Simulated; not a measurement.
# BrMo, a composed functional: a self-consistent calculation at fixed positions

Program: an electronic-structure code (development build), plane waves with its own PAW datasets. The cell is a known structure type with other elements put in, at an estimated volume. It was generated, and needn't be a real material.

## Input

Lengths are in Å, energies in eV and positions fractional. Keys for the starting density, mixing and convergence are left out.

```yaml
crystal:
  lattice:
    - [0.0, 2.947308, 2.947308]
    - [2.947308, 0.0, 2.947308]
    - [2.947308, 2.947308, 0.0]
  atoms:
    - { symbol: Br, position: [0.0, 0.0, 0.0] }
    - { symbol: Mo, position: [0.5, 0.5, 0.5] }
kpoints:
  mp_grid: { grid: [5, 5, 5], shift: [0.0, 0.0, 0.0] }
magnetization:
  spin_polarized: false
scf:
  occupations: { method: gaussian, width: 0.1388 }
  lower_state_search: "off"
hamiltonian:
  pseudopotentials: { kind: paw }
  xc: { exchange: { rpw86: 0.31, pbe: 0.69 }, correlation: pbesol }
basis:
  ecutwfc: 420
```

## Result

- Free energy: -7773.3789 eV per cell, -3886.6895 eV per atom (its zero depends on the PAW datasets)
- Energy extrapolated to zero smearing: -7773.3304 eV per cell
- Valence electrons: 21
- k-points at the start of the run: 10
- Spin: not polarised

Electrons near each atom are the smooth valence density's integral over a sphere (radii in Å: Br 1.40, Mo 1.40). The spheres may overlap, only waves up to 11 Å⁻¹ are summed, and the values aren't ionic charges.

| Atom | Electrons |
|---|---|
| Br 1 | 6.06 |
| Mo 2 | 12.23 |

Long-wave Fourier components of the smooth valence density, as its integral over the cell times exp(-iG·r), in electrons:

| h k l | d, Å | Re | Im |
|---|---|---|---|
| 0 0 1 | 3.403 | -5.24 | 0.00 |
| 0 1 0 | 3.403 | -5.24 | 0.00 |
| 1 0 0 | 3.403 | -5.24 | 0.00 |
| 1 1 1 | 3.403 | -5.24 | 0.00 |
| 0 1 1 | 2.947 | 10.2 | 0.00 |
| 1 0 1 | 2.947 | 10.2 | 0.00 |
| 1 1 0 | 2.947 | 10.2 | 0.00 |
| 1 2 1 | 2.084 | 5.76 | 0.00 |
| 2 1 1 | 2.084 | 5.76 | 0.00 |
| 0 1 -1 | 2.084 | 5.76 | 0.00 |
| 1 0 -1 | 2.084 | 5.76 | 0.00 |
| 1 1 2 | 2.084 | 5.76 | 0.00 |
| 1 -1 0 | 2.084 | 5.76 | 0.00 |
| 0 1 2 | 1.777 | -3.20 | 0.00 |

This state isn't known to be the ground state.
